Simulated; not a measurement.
# F6AuO2, r2SCAN: a self-consistent calculation at fixed positions

Program: an electronic-structure code (development build), plane waves with its own PAW datasets. The cell is a slab in vacuum. It was generated, and needn't be a real material.

## Input

Lengths are in Å, energies in eV and positions fractional. Keys for the starting density, mixing and convergence are left out.

```yaml
crystal:
  lattice:
    - [4.879467, 0.0, 0.0]
    - [-0.052364, 4.810562, 0.0]
    - [0.0, 0.0, 14.641955]
  atoms:
    - { symbol: F, position: [0.111428, 0.214033, 0.147296] }
    - { symbol: F, position: [0.668972, 0.584835, 0.173416] }
    - { symbol: Au, position: [0.913877, 0.885606, 0.159988] }
    - { symbol: F, position: [0.72515, 0.031924, 0.252226] }
    - { symbol: F, position: [0.046323, 0.725128, 0.055962] }
    - { symbol: O, position: [0.448627, 0.453152, 0.029166] }
    - { symbol: O, position: [0.380635, 0.332859, 0.291019] }
    - { symbol: F, position: [0.631121, 0.041762, 0.085593] }
    - { symbol: F, position: [0.168092, 0.763265, 0.230732] }
kpoints:
  mp_grid: { grid: [4, 4, 1], shift: [0.0, 0.0, 0.0] }
magnetization:
  spin_polarized: false
scf:
  occupations: { method: gaussian, width: 0.0423 }
  lower_state_search: "off"
hamiltonian:
  pseudopotentials: { kind: paw }
  xc: r2scan
basis:
  ecutwfc: 500
```

## Result

- Free energy: -19131.4353 eV per cell, -2125.7150 eV per atom (its zero depends on the PAW datasets)
- Energy extrapolated to zero smearing: -19131.4179 eV per cell
- Valence electrons: 73
- k-points at the start of the run: 10
- Spin: not polarised

Electrons near each atom are the smooth valence density's integral over a sphere (radii in Å: F 0.96, Au 1.40, O 0.95). The spheres may overlap, only waves up to 11 Å⁻¹ are summed, and the values aren't ionic charges.

| Atom | Electrons |
|---|---|
| F 1 | 6.68 |
| F 2 | 6.65 |
| Au 3 | 19.67 |
| F 4 | 6.75 |
| F 5 | 6.70 |
| O 6 | 4.98 |
| O 7 | 5.01 |
| F 8 | 6.65 |
| F 9 | 6.82 |

Long-wave Fourier components of the smooth valence density, as the integral over the cell of the density times exp(-iG·r), in electrons:

| h k l | d, Å | Re | Im |
|---|---|---|---|
| 0 0 1 | 14.642 | 34.7 | -53.8 |
| 0 0 2 | 7.321 | -17.5 | -38.2 |
| 0 0 3 | 4.881 | -18.2 | -1.94 |
| 1 0 0 | 4.879 | 9.79 | 7.63 |
| 0 1 0 | 4.811 | 11.6 | 10.5 |
| 1 0 1 | 4.629 | 13.7 | -4.21 |
| 1 0 -1 | 4.629 | -0.10 | 14.2 |
| 0 1 1 | 4.570 | 12.1 | -3.92 |
| 0 1 -1 | 4.570 | -3.37 | 19.5 |
| 1 0 2 | 4.060 | 4.16 | -17.3 |
| 1 0 -2 | 4.060 | -14.8 | 10.1 |
| 0 1 2 | 4.020 | 2.18 | -12.8 |
| 0 1 -2 | 4.020 | -18.9 | 7.96 |
| 0 0 4 | 3.660 | -0.67 | 3.25 |

This state isn't known to be the ground state.
